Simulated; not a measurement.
# N2Au2O2C2, PBEsol: a self-consistent calculation at fixed positions

Program: an electronic-structure code (development build), plane waves with its own PAW datasets. The cell is a known structure type with other elements put in, at an estimated volume. It was generated, and needn't be a real material.

## Input

Lengths are in Å, energies in eV and positions fractional. Keys for the starting density, mixing and convergence are left out.

```yaml
crystal:
  lattice:
    - [5.395532, 0.0, 0.0]
    - [0.0, 6.281807, 0.0]
    - [0.0, 0.0, 3.367648]
  atoms:
    - { symbol: "N", position: [0.7865, 0.25, 0.2211] }
    - { symbol: "N", position: [0.2135, 0.75, 0.7789] }
    - { symbol: Au, position: [0.0, 0.0, 0.0] }
    - { symbol: Au, position: [0.0, 0.5, 0.0] }
    - { symbol: O, position: [0.3772, 0.25, 0.4415] }
    - { symbol: O, position: [0.6228, 0.75, 0.5585] }
    - { symbol: C, position: [0.5792, 0.25, 0.3259] }
    - { symbol: C, position: [0.4208, 0.75, 0.6741] }
kpoints:
  mp_grid: { grid: [4, 3, 5], shift: [0.5, 0.0, 0.5] }
magnetization:
  spin_polarized: false
scf:
  occupations: { method: gaussian, width: 0.0147 }
  lower_state_search: "off"
hamiltonian:
  pseudopotentials: { kind: paw }
  xc: pbesol
basis:
  ecutwfc: 420
```

## Result

- Free energy: -28381.4129 eV per cell, -3547.6766 eV per atom (its zero depends on the PAW datasets)
- Energy extrapolated to zero smearing: -28381.4129 eV per cell
- Valence electrons: 68
- k-points at the start of the run: 20
- Spin: not polarised

Electrons near each atom are the smooth valence density's integral over a sphere (radii in Å: N 1.02, Au 1.40, O 0.95, C 1.06). The spheres may overlap, only waves up to 11 Å⁻¹ are summed, and the values aren't ionic charges.

| Atom | Electrons |
|---|---|
| N 1 | 5.50 |
| N 2 | 5.50 |
| Au 3 | 17.84 |
| Au 4 | 17.84 |
| O 5 | 6.01 |
| O 6 | 6.01 |
| C 7 | 5.86 |
| C 8 | 5.86 |

Long-wave Fourier components of the smooth valence density, as its integral over the cell times exp(-iG·r), in electrons:

| h k l | d, Å | Re | Im |
|---|---|---|---|
| 1 0 0 | 5.396 | 21.0 | 0.00 |
| 1 1 0 | 4.093 | 3.34 | 0.00 |
| 1 -1 0 | 4.093 | -3.34 | 0.00 |
| 0 0 1 | 3.368 | 16.0 | 0.00 |
| 0 2 0 | 3.141 | 3.86 | 0.00 |
| 0 1 1 | 2.968 | -13.3 | 0.00 |
| 0 1 -1 | 2.968 | 13.3 | 0.00 |
| 1 0 1 | 2.857 | 35.6 | 0.00 |
| 1 0 -1 | 2.857 | 24.1 | 0.00 |
| 1 2 0 | 2.715 | 29.2 | 0.00 |
| 1 -2 0 | 2.715 | 29.2 | 0.00 |
| 2 0 0 | 2.698 | 17.7 | 0.00 |
| 1 1 1 | 2.600 | 8.92 | 0.00 |
| 1 1 -1 | 2.600 | 1.75 | 0.00 |

This state isn't known to be the ground state.
